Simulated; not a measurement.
# Er3Sn3Ag2, r2SCAN: a self-consistent calculation at fixed positions

Program: an electronic-structure code (development build), plane waves with its own PAW datasets. The cell is a crystal's, with a point defect. It was generated, and needn't be a real material.

## Input

Lengths are in Å, energies in eV and positions fractional. Keys for the starting density, mixing and convergence are left out.

```yaml
crystal:
  lattice:
    - [7.281303, 0.001497, -0.024296]
    - [-3.639355, 6.343002, 0.001271]
    - [-0.014062, -0.007269, 4.238634]
  atoms:
    - { symbol: Er, position: [0.592045, 0.011395, 0.987457] }
    - { symbol: Er, position: [0.415977, 0.412526, 0.974203] }
    - { symbol: Er, position: [0.997126, 0.584051, 0.020845] }
    - { symbol: Sn, position: [0.246666, 0.015542, 0.473901] }
    - { symbol: Sn, position: [0.761548, 0.736732, 0.488266] }
    - { symbol: Sn, position: [0.002879, 0.24589, 0.526959] }
    - { symbol: Ag, position: [0.324762, 0.664025, 0.543464] }
    - { symbol: Ag, position: [0.684246, 0.330039, 0.49253] }
kpoints:
  mp_grid: { grid: [3, 3, 4], shift: [0.5, 0.5, 0.5] }
magnetization:
  spin_polarized: false
scf:
  occupations: { method: fermi_dirac }
  lower_state_search: standard
hamiltonian:
  pseudopotentials: { kind: paw }
  xc: r2scan
basis:
  ecutwfc: 500
```

## Result

- Free energy: -69617.3859 eV per cell, -8702.1732 eV per atom (its zero depends on the PAW datasets)
- Energy extrapolated to zero smearing: -69616.7893 eV per cell
- Valence electrons: 146
- k-points at the start of the run: 18
- Spin: not polarised

Electrons near each atom are the smooth valence density's integral over a sphere (radii in Å: Er 1.40, Sn 1.40, Ag 1.40). The spheres may overlap, only waves up to 11 Å⁻¹ are summed, and the values aren't ionic charges.

| Atom | Electrons |
|---|---|
| Er 1 | 19.96 |
| Er 2 | 19.97 |
| Er 3 | 19.99 |
| Sn 4 | 12.31 |
| Sn 5 | 12.32 |
| Sn 6 | 12.36 |
| Ag 7 | 18.25 |
| Ag 8 | 18.35 |

Long-wave Fourier components of the smooth valence density, as its integral over the cell times exp(-iG·r), in electrons:

| h k l | d, Å | Re | Im |
|---|---|---|---|
| 0 1 0 | 6.344 | -19.8 | -3.31 |
| 1 0 0 | 6.316 | -15.1 | 1.37 |
| 1 -1 0 | 6.314 | -19.9 | -1.99 |
| 0 0 1 | 4.239 | -9.12 | 4.64 |
| 1 1 0 | 3.658 | -1.10 | 12.6 |
| 1 -2 0 | 3.656 | -1.92 | 10.1 |
| 2 -1 0 | 3.641 | 1.13 | -15.5 |
| 1 0 -1 | 3.532 | -13.2 | 5.70 |
| 0 1 -1 | 3.530 | -6.85 | 2.29 |
| 1 -1 -1 | 3.526 | 2.04 | -0.67 |
| 0 1 1 | 3.519 | -5.30 | -2.10 |
| 1 -1 1 | 3.513 | -15.1 | 1.05 |
| 1 0 1 | 3.507 | -5.46 | -4.98 |
| 0 2 0 | 3.172 | 7.25 | -5.90 |

This state isn't known to be the ground state.
